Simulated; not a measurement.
# SC3H4, PBE: a self-consistent calculation at fixed positions

Program: an electronic-structure code (development build), plane waves with its own PAW datasets. The system is an isolated atom, molecule or cluster in a periodic box.

## Input

Lengths are in Å, energies in eV and positions fractional. Keys for the starting density, mixing and convergence are left out.

```yaml
crystal:
  lattice:
    - [12.937427, 0.0, 0.0]
    - [0.0, 13.825723, 0.0]
    - [0.0, 0.0, 15.296121]
  atoms:
    - { symbol: S, position: [0.44116998, 0.596525805, 0.359709116] }
    - { symbol: C, position: [0.446646533, 0.574718999, 0.459551878] }
    - { symbol: C, position: [0.44463927, 0.551800905, 0.546206241] }
    - { symbol: C, position: [0.484395981, 0.452743557, 0.57044196] }
    - { symbol: H, position: [0.42528968, 0.602034999, 0.592645764] }
    - { symbol: H, position: [0.463483961, 0.436634392, 0.640290884] }
    - { symbol: H, position: [0.57471032, 0.452752437, 0.570944254] }
    - { symbol: H, position: [0.460305488, 0.397965001, 0.5322403] }
kpoints:
  mp_grid: { grid: [1, 1, 1], shift: [0.0, 0.0, 0.0] }
magnetization:
  spin_polarized: false
scf:
  occupations: { method: fermi_dirac }
  lower_state_search: "off"
hamiltonian:
  pseudopotentials: { kind: paw }
  xc: pbe
basis:
  ecutwfc: 420
```

## Result

- Free energy: -1716.9086 eV per cell, -214.6136 eV per atom (its zero depends on the PAW datasets)
- Energy extrapolated to zero smearing: -1716.9085 eV per cell
- Valence electrons: 22
- k-points at the start of the run: 1
- Spin: not polarised

Electrons near each atom are the smooth valence density's integral over a sphere (radii in Å: S 1.32, C 1.06, H 0.66). The spheres may overlap, only waves up to 11 Å⁻¹ are summed, and the values aren't ionic charges.

| Atom | Electrons |
|---|---|
| S 1 | 5.69 |
| C 2 | 4.31 |
| C 3 | 4.64 |
| C 4 | 4.61 |
| H 5 | 0.94 |
| H 6 | 0.84 |
| H 7 | 0.79 |
| H 8 | 0.99 |

Long-wave Fourier components of the smooth valence density, as its integral over the cell times exp(-iG·r), in electrons:

| h k l | d, Å | Re | Im |
|---|---|---|---|
| 0 0 1 | 15.296 | -18.1 | -0.83 |
| 0 1 0 | 13.826 | -19.0 | 4.52 |
| 1 0 0 | 12.937 | -20.1 | -5.50 |
| 0 1 1 | 10.257 | 19.0 | -3.12 |
| 0 1 -1 | 10.257 | 12.5 | -3.51 |
| 1 0 1 | 9.878 | 15.5 | 4.96 |
| 1 0 -1 | 9.878 | 17.6 | 3.85 |
| 1 1 0 | 9.447 | 19.5 | 0.72 |
| 1 -1 0 | 9.447 | 15.3 | 8.59 |
| 1 1 1 | 8.037 | -18.2 | -1.69 |
| 1 1 -1 | 8.037 | -14.0 | -0.07 |
| 1 -1 1 | 8.037 | -9.05 | -5.82 |
| 1 -1 -1 | 8.037 | -16.6 | -7.45 |
| 0 0 2 | 7.648 | 9.25 | -0.69 |

This state isn't known to be the ground state.
